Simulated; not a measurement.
# SnVFe2, a composed functional: a self-consistent calculation at fixed positions

Program: an electronic-structure code (development build), plane waves with its own PAW datasets. The cell is strained, with displaced atoms. It was generated, and needn't be a real material.

## Input

Lengths are in Å, energies in eV and positions fractional. Keys for the starting density, mixing and convergence are left out.

```yaml
crystal:
  lattice:
    - [0.000267, 2.962997, 2.962399]
    - [2.961887, 0.000451, 2.962215]
    - [2.961573, 2.9625, 0.000765]
  atoms:
    - { symbol: Sn, position: [0.971099, 0.999713, 0.990668] }
    - { symbol: V, position: [0.487561, 0.569404, 0.487944], spin: 2.0 }
    - { symbol: Fe, position: [0.24013, 0.259577, 0.247741], spin: 4.0 }
    - { symbol: Fe, position: [0.733428, 0.758843, 0.75943], spin: 4.0 }
kpoints:
  mp_grid: { grid: [3, 3, 3], shift: [0, 0, 0] }
magnetization:
  spin_polarized: true
scf:
  occupations: { method: fermi_dirac }
hamiltonian:
  pseudopotentials: { kind: paw }
  xc: { preset: r2scan0, exx: 0.097 }
basis:
  ecutwfc: 500
```

## Result

The hybrid ran on the mesh above. Its free energy and density were then corrected to a 5×5×5 mesh, by adding the change that an r2SCAN run showed between the two meshes.

- Free energy: -17923.6988 eV per cell, -4480.9247 eV per atom (its zero depends on the PAW datasets)
- Valence electrons: 59
- k-points at the start of the run: 14
- Spin: collinear
- Total spin moment of the cell: about 3.1 μB

Electrons near each atom are the smooth valence density's integral over a sphere (radii in Å: Sn 1.40, V 1.40, Fe 1.40). The spheres may overlap, only waves up to 11 Å⁻¹ are summed, and the values aren't ionic charges. The spin moments are the program's own, from other spheres that don't overlap.

| Atom | Electrons | Spin moment, μB |
|---|---|---|
| Sn 1 | 12.90 | 0.00 |
| V 2 | 12.53 | -1.20 |
| Fe 3 | 16.10 | 2.53 |
| Fe 4 | 16.10 | 2.54 |

Long-wave Fourier components of the smooth valence density, as the integral over the cell of the density times exp(-iG·r), in electrons:

| h k l | d, Å | Re | Im |
|---|---|---|---|
| 1 1 1 | 3.421 | -0.26 | 4.75 |
| 1 0 0 | 3.420 | -0.68 | 0.89 |
| 0 1 0 | 3.420 | 0.78 | 3.91 |
| 0 0 1 | 3.420 | 0.89 | -0.18 |
| 1 0 1 | 2.962 | -6.74 | 1.84 |
| 1 1 0 | 2.962 | -7.11 | -2.03 |
| 0 1 1 | 2.962 | -6.92 | -0.62 |
| 2 1 1 | 2.095 | 28.3 | 2.57 |
| 1 -1 0 | 2.095 | 28.0 | 6.36 |
| 1 2 1 | 2.095 | 27.4 | -3.53 |
| 1 1 2 | 2.095 | 28.6 | 0.07 |
| 0 1 -1 | 2.094 | 28.2 | -3.83 |
| 1 0 -1 | 2.094 | 28.8 | 2.53 |
| 2 1 2 | 1.787 | -0.47 | 2.66 |

This state isn't known to be the ground state. The atoms' spin moments are those before the correction to the finer mesh.
